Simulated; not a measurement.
# Si2Co3Hf, a composed functional: a self-consistent calculation at fixed positions

Program: an electronic-structure code (development build), plane waves with its own PAW datasets. The cell is a known structure type with other elements put in, then strained and with its atoms displaced. It was generated, and needn't be a real material.

## Input

Lengths are in Å, energies in eV and positions fractional. Keys for the starting density, mixing and convergence are left out.

```yaml
crystal:
  lattice:
    - [2.578715, 4.539509, -0.073807]
    - [-2.671513, 4.593086, -0.071125]
    - [-0.001682, -0.052488, 3.265659]
  atoms:
    - { symbol: Si, position: [0.299579, 0.352847, 0.029731] }
    - { symbol: Si, position: [0.679882, 0.657931, 0.977284] }
    - { symbol: Co, position: [0.556369, 0.460759, 0.513248] }
    - { symbol: Co, position: [0.494897, 0.923833, 0.553123] }
    - { symbol: Co, position: [0.97996, 0.529147, 0.440008] }
    - { symbol: Hf, position: [0.013361, 0.973214, 0.998671] }
kpoints:
  mp_grid: { grid: [4, 4, 6], shift: [0.0, 0.5, 0.0] }
magnetization:
  spin_polarized: false
scf:
  occupations: { method: cold, width: 0.0404 }
  lower_state_search: "off"
hamiltonian:
  pseudopotentials: { kind: paw }
  xc: { exchange: slater, correlation: lda }
basis:
  ecutwfc: 420
```

## Result

- Free energy: -31883.7389 eV per cell, -5313.9565 eV per atom (its zero depends on the PAW datasets)
- Energy extrapolated to zero smearing: -31883.7391 eV per cell
- Valence electrons: 85
- k-points at the start of the run: 48
- Spin: not polarised

Electrons near each atom are the smooth valence density's integral over a sphere (radii in Å: Si 1.40, Co 1.39, Hf 1.40). The spheres may overlap, only waves up to 11 Å⁻¹ are summed, and the values aren't ionic charges.

| Atom | Electrons |
|---|---|
| Si 1 | 4.08 |
| Si 2 | 5.38 |
| Co 3 | 17.34 |
| Co 4 | 17.50 |
| Co 5 | 17.74 |
| Hf 6 | 23.82 |

Long-wave Fourier components of the smooth valence density, as its integral over the cell times exp(-iG·r), in electrons:

| h k l | d, Å | Re | Im |
|---|---|---|---|
| 0 1 0 | 4.591 | 2.59 | 9.68 |
| 1 1 0 | 4.564 | 5.72 | -6.32 |
| 1 0 0 | 4.511 | 5.57 | 4.66 |
| 0 0 1 | 3.264 | -16.9 | 0.66 |
| 1 1 -1 | 2.696 | 21.6 | 5.29 |
| 0 1 -1 | 2.679 | 28.3 | -8.65 |
| 1 0 -1 | 2.666 | 26.5 | 2.68 |
| 1 2 0 | 2.656 | 10.2 | -10.4 |
| 0 1 1 | 2.642 | 26.0 | 5.44 |
| 1 -1 0 | 2.625 | 4.47 | -8.84 |
| 1 0 1 | 2.623 | 26.4 | -15.5 |
| 1 1 1 | 2.616 | 26.2 | 9.45 |
| 2 1 0 | 2.609 | 4.83 | 10.6 |
| 0 2 0 | 2.296 | 38.4 | 14.6 |

This state isn't known to be the ground state.
